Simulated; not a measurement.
# Mo2Sb4Cu2, PBE: a self-consistent calculation at fixed positions

Program: an electronic-structure code (development build), plane waves with its own PAW datasets. The cell is a known structure type with other elements put in, then strained and with its atoms displaced. It was generated, and needn't be a real material.

## Input

Lengths are in Å, energies in eV and positions fractional. Keys for the starting density, mixing and convergence are left out.

```yaml
crystal:
  lattice:
    - [4.084766, 0.041622, -0.0282]
    - [0.041622, 4.109879, 0.01594]
    - [-0.066184, 0.03741, 9.672205]
  atoms:
    - { symbol: Mo, position: [0.226864, 0.208225, 0.276116] }
    - { symbol: Mo, position: [0.710189, 0.755697, 0.746297] }
    - { symbol: Sb, position: [0.261171, 0.181375, 0.649596] }
    - { symbol: Sb, position: [0.716238, 0.736694, 0.352536] }
    - { symbol: Sb, position: [0.770508, 0.210598, 0.515782] }
    - { symbol: Sb, position: [0.219732, 0.710986, 0.49493] }
    - { symbol: Cu, position: [0.73861, 0.274735, 0.999695] }
    - { symbol: Cu, position: [0.29652, 0.751159, 0.009146] }
kpoints:
  mp_grid: { grid: [5, 5, 2], shift: [0.0, 0.0, 0.0] }
magnetization:
  spin_polarized: false
scf:
  occupations: { method: fermi_dirac, width: 0.1407 }
  lower_state_search: "off"
hamiltonian:
  pseudopotentials: { kind: paw }
  xc: pbe
basis:
  ecutwfc: 420
```

## Result

- Free energy: -49080.2449 eV per cell, -6135.0306 eV per atom (its zero depends on the PAW datasets)
- Energy extrapolated to zero smearing: -49079.9554 eV per cell
- Valence electrons: 126
- k-points at the start of the run: 26
- Spin: not polarised

Electrons near each atom are the smooth valence density's integral over a sphere (radii in Å: Mo 1.40, Sb 1.40, Cu 1.40). The spheres may overlap, only waves up to 11 Å⁻¹ are summed, and the values aren't ionic charges.

| Atom | Electrons |
|---|---|
| Mo 1 | 12.43 |
| Mo 2 | 12.42 |
| Sb 3 | 13.90 |
| Sb 4 | 13.77 |
| Sb 5 | 14.00 |
| Sb 6 | 13.99 |
| Cu 7 | 18.05 |
| Cu 8 | 18.06 |

Long-wave Fourier components of the smooth valence density, as its integral over the cell times exp(-iG·r), in electrons:

| h k l | d, Å | Re | Im |
|---|---|---|---|
| 0 0 1 | 9.671 | -10.4 | 0.20 |
| 0 0 2 | 4.836 | 29.2 | -0.34 |
| 0 1 0 | 4.109 | 4.31 | 1.51 |
| 1 0 0 | 4.084 | -6.54 | 0.32 |
| 0 1 1 | 3.793 | -4.94 | 3.23 |
| 1 0 -1 | 3.781 | -3.52 | 4.15 |
| 0 1 -1 | 3.771 | -4.77 | -1.77 |
| 1 0 1 | 3.744 | -11.3 | -0.27 |
| 0 0 3 | 3.224 | 33.8 | -1.96 |
| 0 1 2 | 3.144 | -19.8 | -4.82 |
| 1 0 -2 | 3.142 | 12.8 | 1.05 |
| 0 1 -2 | 3.119 | 8.73 | 3.86 |
| 1 0 2 | 3.099 | -14.2 | 0.25 |
| 1 1 0 | 2.927 | 13.9 | -10.9 |

This state isn't known to be the ground state.
